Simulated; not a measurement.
# Ru3U, a composed functional: a self-consistent calculation at fixed positions

Program: an electronic-structure code (development build), plane waves with its own PAW datasets. The cell matches entry 1538274 of the Crystallography Open Database, at 1.026 times its volume per atom.

## Input

Lengths are in Å, energies in eV and positions fractional. Keys for the starting density, mixing and convergence are left out.

```yaml
crystal:
  lattice:
    - [4.02220583, 0.0, 0.0]
    - [0.0, 4.02220583, 0.0]
    - [0.0, 0.0, 4.02220583]
  atoms:
    - { symbol: Ru, position: [0.0, 0.5, 0.5] }
    - { symbol: Ru, position: [0.5, 0.0, 0.5] }
    - { symbol: Ru, position: [0.5, 0.5, 0.0] }
    - { symbol: U, position: [0.0, 0.0, 0.0] }
kpoints:
  mp_grid: { grid: [5, 5, 5], shift: [0.0, 0.0, 0.0] }
magnetization:
  spin_polarized: false
scf:
  occupations: { method: fermi_dirac }
  lower_state_search: standard
hamiltonian:
  pseudopotentials: { kind: paw }
  xc: { exchange: r2scan, correlation: pbe }
basis:
  ecutwfc: 500
```

## Result

- Free energy: -31768.2446 eV per cell, -7942.0611 eV per atom (its zero depends on the PAW datasets)
- Energy extrapolated to zero smearing: -31768.1921 eV per cell
- Valence electrons: 62
- k-points at the start of the run: 10
- Spin: not polarised

Electrons near each atom are the smooth valence density's integral over a sphere (radii in Å: Ru 1.40, U 1.40). The spheres may overlap, only waves up to 11 Å⁻¹ are summed, and the values aren't ionic charges.

| Atom | Electrons |
|---|---|
| Ru 1 | 15.32 |
| Ru 2 | 15.32 |
| Ru 3 | 15.32 |
| U 4 | 11.19 |

Long-wave Fourier components of the smooth valence density, as the integral over the cell of the density times exp(-iG·r), in electrons:

| h k l | d, Å | Re | Im |
|---|---|---|---|
| 0 0 1 | 4.022 | -3.91 | 0.00 |
| 0 1 0 | 4.022 | -3.91 | 0.00 |
| 1 0 0 | 4.022 | -3.91 | 0.00 |
| 0 1 1 | 2.844 | -4.31 | 0.00 |
| 0 1 -1 | 2.844 | -4.31 | 0.00 |
| 1 0 1 | 2.844 | -4.31 | 0.00 |
| 1 0 -1 | 2.844 | -4.31 | 0.00 |
| 1 1 0 | 2.844 | -4.31 | 0.00 |
| 1 -1 0 | 2.844 | -4.31 | 0.00 |
| 1 1 1 | 2.322 | 24.7 | 0.00 |
| 1 1 -1 | 2.322 | 24.7 | 0.00 |
| 1 -1 1 | 2.322 | 24.7 | 0.00 |
| 1 -1 -1 | 2.322 | 24.7 | 0.00 |
| 0 0 2 | 2.011 | 19.3 | 0.00 |

This state isn't known to be the ground state.
